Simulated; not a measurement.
# Ca2H2I2Re, r2SCAN: a self-consistent calculation at fixed positions

Program: an electronic-structure code (development build), plane waves with its own PAW datasets. The cell is a crystal's, with a point defect. It was generated, and needn't be a real material.

## Input

Lengths are in Å, energies in eV and positions fractional. Keys for the starting density, mixing and convergence are left out.

```yaml
crystal:
  lattice:
    - [4.082124, -0.011591, 0.011797]
    - [-0.011591, 4.101933, -0.00106]
    - [0.025908, -0.002329, 8.924317]
  atoms:
    - { symbol: Ca, position: [0.985815, 0.482403, 0.157749] }
    - { symbol: Ca, position: [0.506407, 0.029502, 0.829006] }
    - { symbol: H, position: [0.979965, 0.015498, 0.012086] }
    - { symbol: H, position: [0.54198, 0.468027, 0.004194] }
    - { symbol: I, position: [0.997971, 0.529215, 0.68935] }
    - { symbol: I, position: [0.562395, 0.027172, 0.319191] }
    - { symbol: Re, position: [0.447295, 0.489641, 0.473372] }
kpoints:
  mp_grid: { grid: [5, 5, 2], shift: [0.5, 0.5, 0.5] }
magnetization:
  spin_polarized: false
scf:
  occupations: { method: fermi_dirac, width: 0.0235 }
  lower_state_search: "off"
hamiltonian:
  pseudopotentials: { kind: paw }
  xc: r2scan
basis:
  ecutwfc: 500
```

## Result

- Free energy: -29611.9913 eV per cell, -4230.2845 eV per atom (its zero depends on the PAW datasets)
- Energy extrapolated to zero smearing: -29611.9894 eV per cell
- Valence electrons: 71
- k-points at the start of the run: 25
- Spin: not polarised

Electrons near each atom are the smooth valence density's integral over a sphere (radii in Å: Ca 1.40, H 0.66, I 1.40, Re 1.40). The spheres may overlap, only waves up to 11 Å⁻¹ are summed, and the values aren't ionic charges.

| Atom | Electrons |
|---|---|
| Ca 1 | 8.43 |
| Ca 2 | 8.36 |
| H 3 | 0.63 |
| H 4 | 0.64 |
| I 5 | 15.23 |
| I 6 | 15.39 |
| Re 7 | 13.75 |

Long-wave Fourier components of the smooth valence density, as its integral over the cell times exp(-iG·r), in electrons:

| h k l | d, Å | Re | Im |
|---|---|---|---|
| 0 0 1 | 8.924 | -15.0 | -1.76 |
| 0 0 2 | 4.462 | -12.2 | 3.99 |
| 0 1 0 | 4.102 | -10.8 | -2.92 |
| 1 0 0 | 4.082 | -9.09 | 2.71 |
| 0 1 -1 | 3.728 | 12.4 | 8.10 |
| 0 1 1 | 3.726 | 5.34 | -9.19 |
| 1 0 1 | 3.720 | 13.7 | 13.3 |
| 1 0 -1 | 3.704 | 6.38 | -9.17 |
| 1 0 2 | 3.021 | -9.54 | -31.7 |
| 0 1 -2 | 3.021 | -10.8 | -21.5 |
| 0 1 2 | 3.019 | -4.76 | 21.1 |
| 1 0 -2 | 3.003 | -6.28 | 21.3 |
| 0 0 3 | 2.975 | 2.23 | -7.19 |
| 1 -1 0 | 2.902 | -20.8 | 1.48 |

This state isn't known to be the ground state.
